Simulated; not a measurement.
# Ga2SiMn3Dy3, r2SCAN: a self-consistent calculation at fixed positions

Program: an electronic-structure code (development build), plane waves with its own PAW datasets. The cell is strained, with displaced atoms. It was generated, and needn't be a real material.

## Input

Lengths are in Å, energies in eV and positions fractional. Keys for the starting density, mixing and convergence are left out.

```yaml
crystal:
  lattice:
    - [6.976604, -0.045253, -0.05426]
    - [-3.527492, 6.071553, 0.091062]
    - [-0.033126, 0.045069, 4.161722]
  atoms:
    - { symbol: Ga, position: [0.329527, 0.655546, 0.951875] }
    - { symbol: Ga, position: [0.677729, 0.347313, 0.945026] }
    - { symbol: Si, position: [0.963147, 0.959986, 0.567932] }
    - { symbol: Mn, position: [0.22652, 0.004731, 0.986521] }
    - { symbol: Mn, position: [0.731802, 0.704275, 0.042804] }
    - { symbol: Mn, position: [0.040612, 0.300883, 0.992186] }
    - { symbol: Dy, position: [0.570428, 0.989313, 0.461617] }
    - { symbol: Dy, position: [0.3653, 0.406319, 0.586342] }
    - { symbol: Dy, position: [0.031356, 0.595425, 0.529532] }
kpoints:
  mp_grid: { grid: [3, 3, 4], shift: [0.5, 0.0, 0.5] }
magnetization:
  spin_polarized: false
scf:
  occupations: { method: fermi_dirac, width: 0.0165 }
  lower_state_search: standard
hamiltonian:
  pseudopotentials: { kind: paw }
  xc: r2scan
basis:
  ecutwfc: 500
```

## Result

- Free energy: -51767.2927 eV per cell, -5751.9214 eV per atom (its zero depends on the PAW datasets)
- Energy extrapolated to zero smearing: -51767.2771 eV per cell
- Valence electrons: 135
- k-points at the start of the run: 18
- Spin: not polarised

Electrons near each atom are the smooth valence density's integral over a sphere (radii in Å: Ga 1.40, Si 1.40, Mn 1.40, Dy 1.40). The spheres may overlap, only waves up to 11 Å⁻¹ are summed, and the values aren't ionic charges.

| Atom | Electrons |
|---|---|
| Ga 1 | 12.64 |
| Ga 2 | 12.26 |
| Si 3 | 3.30 |
| Mn 4 | 14.27 |
| Mn 5 | 14.33 |
| Mn 6 | 14.51 |
| Dy 7 | 17.84 |
| Dy 8 | 18.07 |
| Dy 9 | 18.02 |

Long-wave Fourier components of the smooth valence density, as its integral over the cell times exp(-iG·r), in electrons:

| h k l | d, Å | Re | Im |
|---|---|---|---|
| 1 -1 0 | 6.076 | -7.61 | 4.11 |
| 0 1 0 | 6.048 | -16.6 | 1.96 |
| 1 0 0 | 6.010 | -4.47 | -11.5 |
| 0 0 1 | 4.161 | 11.7 | 13.3 |
| 1 -2 0 | 3.510 | -9.50 | -2.27 |
| 2 -1 0 | 3.488 | 1.46 | -8.13 |
| 1 -1 -1 | 3.472 | 13.6 | -8.05 |
| 1 1 0 | 3.471 | -15.2 | 3.72 |
| 0 1 1 | 3.462 | 6.63 | -15.4 |
| 1 0 -1 | 3.425 | -2.81 | 2.79 |
| 1 0 1 | 3.416 | 18.8 | 1.90 |
| 1 -1 1 | 3.395 | 15.4 | -3.40 |
| 0 1 -1 | 3.394 | -5.96 | 9.84 |
| 2 -2 0 | 3.038 | 7.01 | -3.78 |

This state isn't known to be the ground state.
